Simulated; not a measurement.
# HF2Na, PBEsol: a self-consistent calculation at fixed positions

Program: an electronic-structure code (development build), plane waves with its own PAW datasets. The cell matches entry 1541847 of the Crystallography Open Database, at 1.014 times its volume per atom.

## Input

Lengths are in Å, energies in eV and positions fractional. Keys for the starting density, mixing and convergence are left out.

```yaml
crystal:
  lattice:
    - [1.745145, 3.022678, 0.0]
    - [-1.745145, 3.022678, 0.0]
    - [0.0, -2.015115, 4.604822]
  atoms:
    - { symbol: H, position: [0.5, 0.5, 0.5] }
    - { symbol: F, position: [0.4176, 0.4176, 0.2528] }
    - { symbol: F, position: [0.5824, 0.5824, 0.7472] }
    - { symbol: Na, position: [0.0, 0.0, 0.0] }
kpoints:
  mp_grid: { grid: [6, 6, 4], shift: [0.5, 0.5, 0.5] }
magnetization:
  spin_polarized: false
scf:
  occupations: { method: fermi_dirac }
  lower_state_search: "off"
hamiltonian:
  pseudopotentials: { kind: paw }
  xc: pbesol
basis:
  ecutwfc: 420
```

## Result

- Free energy: -3095.9052 eV per cell, -773.9763 eV per atom (its zero depends on the PAW datasets)
- Energy extrapolated to zero smearing: -3095.9052 eV per cell
- Valence electrons: 24
- k-points at the start of the run: 42
- Spin: not polarised

Electrons near each atom are the smooth valence density's integral over a sphere (radii in Å: H 0.66, F 0.96, Na 1.40). The spheres may overlap, only waves up to 11 Å⁻¹ are summed, and the values aren't ionic charges.

| Atom | Electrons |
|---|---|
| H 1 | 0.91 |
| F 2 | 6.77 |
| F 3 | 6.77 |
| Na 4 | 8.38 |

Long-wave Fourier components of the smooth valence density, as its integral over the cell times exp(-iG·r), in electrons:

| h k l | d, Å | Re | Im |
|---|---|---|---|
| 0 0 1 | 4.605 | 6.76 | 0.00 |
| 0 1 0 | 2.953 | -3.33 | 0.00 |
| 1 0 0 | 2.953 | -3.33 | 0.00 |
| 1 1 -1 | 2.953 | -3.33 | 0.00 |
| 0 1 -1 | 2.769 | 12.2 | 0.00 |
| 1 1 0 | 2.769 | 12.2 | 0.00 |
| 1 0 -1 | 2.769 | 12.2 | 0.00 |
| 0 0 2 | 2.302 | -3.03 | 0.00 |
| 0 1 1 | 2.275 | 1.82 | 0.00 |
| 1 1 -2 | 2.275 | 1.82 | 0.00 |
| 1 0 1 | 2.275 | 1.82 | 0.00 |
| 0 1 -2 | 2.039 | 12.1 | 0.00 |
| 1 0 -2 | 2.039 | 12.1 | 0.00 |
| 1 1 1 | 2.039 | 12.1 | 0.00 |

This state isn't known to be the ground state.
